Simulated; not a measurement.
# F6Cs2MnK, PBE: a self-consistent calculation at fixed positions

Program: an electronic-structure code (development build), plane waves with its own PAW datasets. The cell is strained, with displaced atoms. It was generated, and needn't be a real material.

## Input

Lengths are in Å, energies in eV and positions fractional. Keys for the starting density, mixing and convergence are left out.

```yaml
crystal:
  lattice:
    - [0.010203, 6.215046, -0.004629]
    - [6.13906, 0.010203, 0.018609]
    - [3.060991, 3.116018, -4.494084]
  atoms:
    - { symbol: F, position: [0.203522, 0.195826, 0.534865] }
    - { symbol: F, position: [0.824984, 0.810422, 0.421141] }
    - { symbol: F, position: [0.202636, 0.186949, 0.024953] }
    - { symbol: F, position: [0.173255, 0.797861, 0.02102] }
    - { symbol: F, position: [0.827781, 0.790613, 0.958977] }
    - { symbol: F, position: [0.775497, 0.222226, 0.974594] }
    - { symbol: Cs, position: [0.275156, 0.757372, 0.501474] }
    - { symbol: Cs, position: [0.767815, 0.264711, 0.471348] }
    - { symbol: Mn, position: [0.985141, 0.973207, 0.996788] }
    - { symbol: K, position: [0.485957, 0.480944, 0.02994] }
kpoints:
  mp_grid: { grid: [4, 4, 4], shift: [0.0, 0.5, 0.0] }
magnetization:
  spin_polarized: false
scf:
  occupations: { method: fermi_dirac }
  lower_state_search: "off"
hamiltonian:
  pseudopotentials: { kind: paw }
  xc: pbe
basis:
  ecutwfc: 420
```

## Result

- Free energy: -21634.9060 eV per cell, -2163.4906 eV per atom (its zero depends on the PAW datasets)
- Energy extrapolated to zero smearing: -21634.7240 eV per cell
- Valence electrons: 84
- k-points at the start of the run: 32
- Spin: not polarised

Electrons near each atom are the smooth valence density's integral over a sphere (radii in Å: F 0.96, Cs 1.40, Mn 1.40, K 1.40). The spheres may overlap, only waves up to 11 Å⁻¹ are summed, and the values aren't ionic charges.

| Atom | Electrons |
|---|---|
| F 1 | 6.71 |
| F 2 | 6.70 |
| F 3 | 6.70 |
| F 4 | 6.88 |
| F 5 | 6.83 |
| F 6 | 6.71 |
| Cs 7 | 6.71 |
| Cs 8 | 6.71 |
| Mn 9 | 16.81 |
| K 10 | 7.95 |

Long-wave Fourier components of the smooth valence density, as its integral over the cell times exp(-iG·r), in electrons:

| h k l | d, Å | Re | Im |
|---|---|---|---|
| 1 0 1 | 5.118 | 11.4 | 2.35 |
| 1 0 0 | 5.111 | 19.3 | 0.35 |
| 0 1 0 | 5.086 | 17.1 | 1.12 |
| 0 1 1 | 5.058 | 11.0 | 2.59 |
| 0 0 1 | 4.501 | 21.4 | -2.75 |
| 1 1 1 | 4.375 | 21.3 | 6.19 |
| 1 -1 0 | 4.360 | 23.1 | -5.78 |
| 1 1 0 | 3.142 | 16.1 | 4.67 |
| 1 -1 1 | 3.140 | 12.5 | -6.04 |
| 1 1 2 | 3.132 | 10.7 | 0.72 |
| 1 -1 -1 | 3.123 | 14.0 | -3.08 |
| 2 0 1 | 3.107 | 13.4 | -1.43 |
| 0 2 1 | 3.070 | 12.6 | 3.66 |
| 1 0 2 | 2.704 | 0.92 | 1.96 |

This state isn't known to be the ground state.
